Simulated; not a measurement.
# Ba3Ga2Al2, PBE: a self-consistent calculation at fixed positions

Program: an electronic-structure code (development build), plane waves with its own PAW datasets. The cell is a known structure type with other elements put in, then strained and with its atoms displaced. It was generated, and needn't be a real material.

## Input

Lengths are in Å, energies in eV and positions fractional. Keys for the starting density, mixing and convergence are left out.

```yaml
crystal:
  lattice:
    - [-0.013446, 0.019595, 5.208263]
    - [4.343503, -0.006286, -0.011125]
    - [2.163843, 10.024341, -2.571958]
  atoms:
    - { symbol: Ba, position: [0.007843, 0.500459, 0.01569] }
    - { symbol: Ga, position: [0.373385, 0.639589, 0.743522] }
    - { symbol: Ga, position: [0.65686, 0.369895, 0.275375] }
    - { symbol: Al, position: [0.425858, 0.068875, 0.868978] }
    - { symbol: Al, position: [0.593749, 0.935337, 0.110871] }
    - { symbol: Ba, position: [0.197703, 0.834556, 0.376803] }
    - { symbol: Ba, position: [0.781178, 0.24339, 0.627646] }
kpoints:
  mp_grid: { grid: [4, 4, 2], shift: [0.5, 0.5, 0.5] }
magnetization:
  spin_polarized: false
scf:
  occupations: { method: fermi_dirac }
  lower_state_search: "off"
hamiltonian:
  pseudopotentials: { kind: paw }
  xc: pbe
basis:
  ecutwfc: 420
```

## Result

- Free energy: -26491.5656 eV per cell, -3784.5094 eV per atom (its zero depends on the PAW datasets)
- Energy extrapolated to zero smearing: -26491.4638 eV per cell
- Valence electrons: 62
- k-points at the start of the run: 16
- Spin: not polarised

Electrons near each atom are the smooth valence density's integral over a sphere (radii in Å: Ba 1.40, Ga 1.40, Al 1.40). The spheres may overlap, only waves up to 11 Å⁻¹ are summed, and the values aren't ionic charges.

| Atom | Electrons |
|---|---|
| Ba 1 | 7.39 |
| Ga 2 | 12.02 |
| Ga 3 | 11.91 |
| Al 4 | 2.14 |
| Al 5 | 2.04 |
| Ba 6 | 7.37 |
| Ba 7 | 7.37 |

Long-wave Fourier components of the smooth valence density, as its integral over the cell times exp(-iG·r), in electrons:

| h k l | d, Å | Re | Im |
|---|---|---|---|
| 0 0 1 | 10.037 | -2.31 | -0.31 |
| 1 0 0 | 5.050 | -7.37 | 1.46 |
| 1 0 -1 | 5.032 | -6.52 | 1.85 |
| 0 0 2 | 5.019 | -15.6 | 1.39 |
| 0 1 0 | 4.248 | -14.2 | -0.35 |
| 0 1 1 | 4.243 | -12.3 | 0.67 |
| 1 0 1 | 4.125 | 12.9 | -4.04 |
| 1 0 -2 | 4.095 | 9.98 | 0.47 |
| 0 1 -1 | 3.648 | 4.55 | 1.85 |
| 0 1 2 | 3.638 | 3.69 | 1.04 |
| 0 0 3 | 3.346 | 14.7 | -2.70 |
| 1 -1 -1 | 3.344 | 21.2 | 2.36 |
| 1 1 0 | 3.327 | 21.5 | -3.49 |
| 1 0 2 | 3.191 | 20.0 | -2.45 |

This state isn't known to be the ground state.
